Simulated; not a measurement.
# Tm2Co4, PBE: a self-consistent calculation at fixed positions

Program: an electronic-structure code (development build), plane waves with its own PAW datasets. The cell matches entry 1524487 of the Crystallography Open Database, at 1.013 times its volume per atom.

## Input

Lengths are in Å, energies in eV and positions fractional. Keys for the starting density, mixing and convergence are left out.

```yaml
crystal:
  lattice:
    - [0.0, 3.582597, 3.582597]
    - [3.582597, 0.0, 3.582597]
    - [3.582597, 3.582597, 0.0]
  atoms:
    - { symbol: Tm, position: [0.0, 0.0, 0.0] }
    - { symbol: Tm, position: [0.25, 0.25, 0.25] }
    - { symbol: Co, position: [0.625, 0.625, 0.625] }
    - { symbol: Co, position: [0.125, 0.625, 0.625] }
    - { symbol: Co, position: [0.625, 0.625, 0.125] }
    - { symbol: Co, position: [0.625, 0.125, 0.625] }
kpoints:
  mp_grid: { grid: [4, 4, 4], shift: [0.0, 0.0, 0.0] }
magnetization:
  spin_polarized: false
scf:
  occupations: { method: fermi_dirac }
  lower_state_search: "off"
hamiltonian:
  pseudopotentials: { kind: paw }
  xc: pbe
basis:
  ecutwfc: 420
```

## Result

- Free energy: -46327.7585 eV per cell, -7721.2931 eV per atom (its zero depends on the PAW datasets)
- Energy extrapolated to zero smearing: -46327.2301 eV per cell
- Valence electrons: 114
- k-points at the start of the run: 8
- Spin: not polarised

Electrons near each atom are the smooth valence density's integral over a sphere (radii in Å: Tm 1.40, Co 1.39). The spheres may overlap, only waves up to 11 Å⁻¹ are summed, and the values aren't ionic charges.

| Atom | Electrons |
|---|---|
| Tm 1 | 21.07 |
| Tm 2 | 21.07 |
| Co 3 | 16.75 |
| Co 4 | 16.75 |
| Co 5 | 16.75 |
| Co 6 | 16.75 |

Long-wave Fourier components of the smooth valence density, as its integral over the cell times exp(-iG·r), in electrons:

| h k l | d, Å | Re | Im |
|---|---|---|---|
| 0 1 0 | 4.137 | -1.96 | 1.96 |
| 1 0 0 | 4.137 | -1.96 | 1.96 |
| 0 0 1 | 4.137 | -1.96 | 1.96 |
| 1 1 1 | 4.137 | -1.96 | -1.96 |
| 0 1 -1 | 2.533 | 28.2 | 0.00 |
| 1 0 -1 | 2.533 | 28.2 | 0.00 |
| 1 -1 0 | 2.533 | 28.2 | 0.00 |
| 1 2 1 | 2.533 | 28.2 | 0.00 |
| 2 1 1 | 2.533 | 28.2 | 0.00 |
| 1 1 2 | 2.533 | 28.2 | 0.00 |
| 0 2 1 | 2.160 | 26.9 | 26.9 |
| 2 0 1 | 2.160 | 26.9 | 26.9 |
| 1 1 -1 | 2.160 | 26.9 | -26.9 |
| 1 2 0 | 2.160 | 26.9 | 26.9 |

This state isn't known to be the ground state.
